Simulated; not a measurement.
# Pd4As4S4, r2SCAN: a self-consistent calculation at fixed positions

Program: an electronic-structure code (development build), plane waves with its own PAW datasets. The cell is strained, with displaced atoms. It was generated, and needn't be a real material.

## Input

Lengths are in Å, energies in eV and positions fractional. Keys for the starting density, mixing and convergence are left out.

```yaml
crystal:
  lattice:
    - [6.054083, 0.078296, 0.030132]
    - [0.078296, 6.141735, 0.019955]
    - [0.030132, 0.019955, 6.08076]
  atoms:
    - { symbol: Pd, position: [0.980443, 0.005435, 0.012776] }
    - { symbol: Pd, position: [0.487138, 0.99624, 0.487198] }
    - { symbol: Pd, position: [0.473381, 0.50998, 0.996134] }
    - { symbol: Pd, position: [0.980858, 0.506651, 0.497593] }
    - { symbol: As, position: [0.608022, 0.576561, 0.61479] }
    - { symbol: As, position: [0.894269, 0.395975, 0.123823] }
    - { symbol: As, position: [0.112919, 0.891894, 0.391713] }
    - { symbol: As, position: [0.377992, 0.124381, 0.892495] }
    - { symbol: S, position: [0.390928, 0.402594, 0.400257] }
    - { symbol: S, position: [0.100097, 0.605235, 0.889008] }
    - { symbol: S, position: [0.901372, 0.119224, 0.575758] }
    - { symbol: S, position: [0.597, 0.875902, 0.09536] }
kpoints:
  mp_grid: { grid: [3, 3, 3], shift: [0.0, 0.0, 0.5] }
magnetization:
  spin_polarized: false
scf:
  occupations: { method: fermi_dirac }
  lower_state_search: "off"
hamiltonian:
  pseudopotentials: { kind: paw }
  xc: r2scan
basis:
  ecutwfc: 500
```

## Result

- Free energy: -51028.6111 eV per cell, -4252.3843 eV per atom (its zero depends on the PAW datasets)
- Energy extrapolated to zero smearing: -51028.5351 eV per cell
- Valence electrons: 156
- k-points at the start of the run: 14
- Spin: not polarised

Electrons near each atom are the smooth valence density's integral over a sphere (radii in Å: Pd 1.40, As 1.40, S 1.32). The spheres may overlap, only waves up to 11 Å⁻¹ are summed, and the values aren't ionic charges.

| Atom | Electrons |
|---|---|
| Pd 1 | 17.28 |
| Pd 2 | 17.25 |
| Pd 3 | 17.40 |
| Pd 4 | 17.45 |
| As 5 | 14.23 |
| As 6 | 14.05 |
| As 7 | 14.19 |
| As 8 | 13.94 |
| S 9 | 5.42 |
| S 10 | 5.37 |
| S 11 | 5.40 |
| S 12 | 5.34 |

Long-wave Fourier components of the smooth valence density, as its integral over the cell times exp(-iG·r), in electrons:

| h k l | d, Å | Re | Im |
|---|---|---|---|
| 0 1 0 | 6.140 | -3.28 | -1.13 |
| 0 0 1 | 6.080 | -1.01 | -3.27 |
| 1 0 0 | 6.052 | 0.80 | -1.74 |
| 1 1 0 | 4.367 | 1.81 | -16.3 |
| 0 1 1 | 4.334 | 1.70 | -17.7 |
| 1 0 1 | 4.311 | 0.31 | -19.3 |
| 0 1 -1 | 4.307 | -0.56 | -10.3 |
| 1 0 -1 | 4.269 | -1.49 | 15.4 |
| 1 -1 0 | 4.256 | 1.43 | -16.0 |
| 1 1 1 | 3.566 | 21.1 | -1.23 |
| 1 1 -1 | 3.527 | 24.0 | 11.3 |
| 1 -1 1 | 3.491 | 29.2 | 19.2 |
| 1 -1 -1 | 3.483 | 25.3 | -1.90 |
| 0 2 0 | 3.070 | 59.6 | -1.57 |

This state isn't known to be the ground state.
